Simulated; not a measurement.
# Ge2Co2Pd2, r2SCAN: a self-consistent calculation at fixed positions

Program: an electronic-structure code (development build), plane waves with its own PAW datasets. The cell is disordered. It was generated, and needn't be a real material.

## Input

Lengths are in Å, energies in eV and positions fractional. Keys for the starting density, mixing and convergence are left out.

```yaml
crystal:
  lattice:
    - [4.344052, 1.107569, -0.783037]
    - [0.285732, 4.12564, -0.018276]
    - [-0.071298, 0.641822, 4.745728]
  atoms:
    - { symbol: Ge, position: [0.820817, 0.883616, 0.419976] }
    - { symbol: Ge, position: [0.299216, 0.967057, 0.22367] }
    - { symbol: Co, position: [0.332345, 0.538471, 0.603949] }
    - { symbol: Co, position: [0.642043, 0.427052, 0.147538] }
    - { symbol: Pd, position: [0.950185, 0.261292, 0.762547] }
    - { symbol: Pd, position: [0.554019, 0.943526, 0.814038] }
kpoints:
  mp_grid: { grid: [4, 5, 4], shift: [0.0, 0.5, 0.5] }
magnetization:
  spin_polarized: false
scf:
  occupations: { method: fermi_dirac }
  lower_state_search: "off"
hamiltonian:
  pseudopotentials: { kind: paw }
  xc: r2scan
basis:
  ecutwfc: 500
```

## Result

- Free energy: -32837.6982 eV per cell, -5472.9497 eV per atom (its zero depends on the PAW datasets)
- Energy extrapolated to zero smearing: -32837.6002 eV per cell
- Valence electrons: 98
- k-points at the start of the run: 40
- Spin: not polarised

Electrons near each atom are the smooth valence density's integral over a sphere (radii in Å: Ge 1.40, Co 1.39, Pd 1.40). The spheres may overlap, only waves up to 11 Å⁻¹ are summed, and the values aren't ionic charges.

| Atom | Electrons |
|---|---|
| Ge 1 | 13.55 |
| Ge 2 | 13.38 |
| Co 3 | 17.02 |
| Co 4 | 16.87 |
| Pd 5 | 17.64 |
| Pd 6 | 17.80 |

Long-wave Fourier components of the smooth valence density, as its integral over the cell times exp(-iG·r), in electrons:

| h k l | d, Å | Re | Im |
|---|---|---|---|
| 0 0 1 | 4.651 | -4.20 | 8.45 |
| 1 0 0 | 4.237 | -14.7 | 7.29 |
| 0 1 0 | 3.864 | 4.41 | -2.18 |
| 1 0 -1 | 3.507 | -10.4 | 3.00 |
| 1 1 0 | 3.499 | 7.80 | -9.00 |
| 0 1 1 | 3.289 | 9.72 | -12.8 |
| 1 0 1 | 2.856 | -4.51 | 11.4 |
| 1 1 1 | 2.797 | -5.45 | -29.4 |
| 1 1 -1 | 2.795 | 1.40 | -11.2 |
| 0 1 -1 | 2.732 | -3.85 | -7.97 |
| 1 -1 0 | 2.471 | -2.06 | 11.0 |
| 1 -1 -1 | 2.436 | 23.7 | -5.97 |
| 0 0 2 | 2.325 | -18.8 | -8.54 |
| 1 0 -2 | 2.240 | 14.2 | -8.82 |

This state isn't known to be the ground state.
